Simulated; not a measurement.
# Li2N2O6, a composed functional: a self-consistent calculation at fixed positions

Program: an electronic-structure code (development build), plane waves with its own PAW datasets. The cell is strained, with displaced atoms. It was generated, and needn't be a real material.

## Input

Lengths are in Å, energies in eV and positions fractional. Keys for the starting density, mixing and convergence are left out.

```yaml
crystal:
  lattice:
    - [1.903125, -4.356449, -0.002204]
    - [0.017567, 2.616833, -3.99763]
    - [5.786738, 0.020545, -0.012341]
  atoms:
    - { symbol: Li, position: [0.041797, 0.049651, 0.986722] }
    - { symbol: Li, position: [0.006505, 0.533159, 0.485635] }
    - { symbol: "N", position: [0.51713, 0.806795, 0.736232] }
    - { symbol: "N", position: [0.561611, 0.319071, 0.239459] }
    - { symbol: O, position: [0.993572, 0.782659, 0.728722] }
    - { symbol: O, position: [0.474694, 0.182872, 0.746642] }
    - { symbol: O, position: [0.977891, 0.276979, 0.774169] }
    - { symbol: O, position: [0.053219, 0.223277, 0.245051] }
    - { symbol: O, position: [0.496595, 0.759682, 0.243387] }
    - { symbol: O, position: [0.98946, 0.74925, 0.282628] }
kpoints:
  mp_grid: { grid: [5, 5, 4], shift: [0.0, 0.5, 0.0] }
magnetization:
  spin_polarized: false
scf:
  occupations: { method: fermi_dirac }
  lower_state_search: "off"
hamiltonian:
  pseudopotentials: { kind: paw }
  xc:
    exchange: { pbe: { weight: 1.0, kappa: 0.705, mu: 0.187 } }
    correlation: pbesol
basis:
  ecutwfc: 420
```

## Result

- Free energy: -4537.9696 eV per cell, -453.7970 eV per atom (its zero depends on the PAW datasets)
- Energy extrapolated to zero smearing: -4537.7919 eV per cell
- Valence electrons: 52
- k-points at the start of the run: 51
- Spin: not polarised

Electrons near each atom are the smooth valence density's integral over a sphere (radii in Å: Li 1.40, N 1.02, O 0.95). The spheres may overlap, only waves up to 11 Å⁻¹ are summed, and the values aren't ionic charges.

| Atom | Electrons |
|---|---|
| Li 1 | 5.23 |
| Li 2 | 5.29 |
| N 3 | 3.96 |
| N 4 | 3.93 |
| O 5 | 5.21 |
| O 6 | 5.25 |
| O 7 | 5.22 |
| O 8 | 5.23 |
| O 9 | 5.20 |
| O 10 | 5.25 |

Long-wave Fourier components of the smooth valence density, as its integral over the cell times exp(-iG·r), in electrons:

| h k l | d, Å | Re | Im |
|---|---|---|---|
| 0 0 1 | 5.130 | -0.79 | -0.04 |
| 1 -1 0 | 3.999 | -0.02 | -0.87 |
| 0 1 0 | 3.997 | 2.98 | 0.38 |
| 1 0 1 | 3.964 | -1.33 | -0.35 |
| 1 0 0 | 3.650 | 6.71 | -0.18 |
| 0 1 1 | 3.643 | 6.31 | 0.35 |
| 1 -1 1 | 3.618 | 5.89 | -1.72 |
| 1 -1 -1 | 2.832 | 1.49 | 5.96 |
| 0 1 -1 | 2.818 | 0.63 | -6.60 |
| 1 0 2 | 2.793 | 1.66 | 2.69 |
| 0 0 2 | 2.565 | -23.2 | 0.76 |
| 1 0 -1 | 2.481 | -0.23 | -0.40 |
| 0 1 2 | 2.469 | -1.65 | -0.84 |
| 1 -1 2 | 2.453 | -0.04 | -0.43 |

This state isn't known to be the ground state.
